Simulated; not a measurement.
# CsO2Cu3, PBE with spin-orbit coupling: a self-consistent calculation at fixed positions

Program: an electronic-structure code (development build), plane waves with its own PAW datasets. The cell matches entry 1534985 of the Crystallography Open Database, at 0.981 times its volume per atom.

## Input

Lengths are in Å, energies in eV and positions fractional. Keys for the starting density, mixing and convergence are left out.

```yaml
crystal:
  lattice:
    - [2.608051, 4.517274, 0.0]
    - [-2.608051, 4.517274, 0.0]
    - [0.0, 0.0, 5.406862]
  atoms:
    - { symbol: Cs, position: [0.0, 0.0, 0.5] }
    - { symbol: O, position: [0.3333, 0.3334, 0.19] }
    - { symbol: O, position: [0.6667, 0.6666, 0.81] }
    - { symbol: Cu, position: [0.5, 0.0, 0.0], spin: 1, spin_axis: [0.0, 0.0, 1.0] }
    - { symbol: Cu, position: [0.5, 0.5, 0.0], spin: 1, spin_axis: [0.0, 0.0, 1.0] }
    - { symbol: Cu, position: [0.0, 0.5, 0.0], spin: 1, spin_axis: [0.0, 0.0, 1.0] }
kpoints:
  mp_grid: { grid: [4, 4, 4], shift: [0.0, 0.0, 0.0] }
magnetization:
  noncollinear: true
  spin_orbit: true
scf:
  occupations: { method: fermi_dirac }
hamiltonian:
  pseudopotentials: { kind: paw_fr }
  xc: pbe
basis:
  ecutwfc: 420
```

## Result

- Free energy: -26685.9259 eV per cell, -4447.6543 eV per atom (its zero depends on the PAW datasets)
- Energy extrapolated to zero smearing: -26685.9259 eV per cell
- Valence electrons: 78
- k-points at the start of the run: 24
- Spin: spinor wavefunctions, with every site's spin moment under 0.01 μB

Electrons near each atom are the smooth valence density's integral over a sphere (radii in Å: Cs 1.40, O 0.95, Cu 1.40). The spheres may overlap, only waves up to 11 Å⁻¹ are summed, and the values aren't ionic charges.

| Atom | Electrons |
|---|---|
| Cs 1 | 6.67 |
| O 2 | 5.71 |
| O 3 | 5.71 |
| Cu 4 | 19.25 |
| Cu 5 | 19.25 |
| Cu 6 | 19.25 |

Long-wave Fourier components of the smooth valence density, as its integral over the cell times exp(-iG·r), in electrons:

| h k l | d, Å | Re | Im |
|---|---|---|---|
| 0 0 1 | 5.407 | 49.8 | 0.00 |
| 0 1 0 | 4.517 | -16.7 | 0.00 |
| 1 0 0 | 4.517 | -16.7 | 0.00 |
| 1 1 0 | 4.517 | -16.7 | 0.00 |
| 0 1 1 | 3.467 | -28.7 | 0.00 |
| 0 1 -1 | 3.467 | -13.2 | 0.00 |
| 1 0 1 | 3.467 | -28.7 | 0.00 |
| 1 0 -1 | 3.467 | -13.2 | 0.00 |
| 1 1 1 | 3.467 | -13.2 | 0.00 |
| 1 1 -1 | 3.467 | -28.7 | 0.00 |
| 0 0 2 | 2.703 | 37.7 | 0.00 |
| 1 -1 0 | 2.608 | -3.46 | 0.00 |
| 1 2 0 | 2.608 | -3.46 | 0.00 |
| 2 1 0 | 2.608 | -3.46 | 0.00 |

This state isn't known to be the ground state.
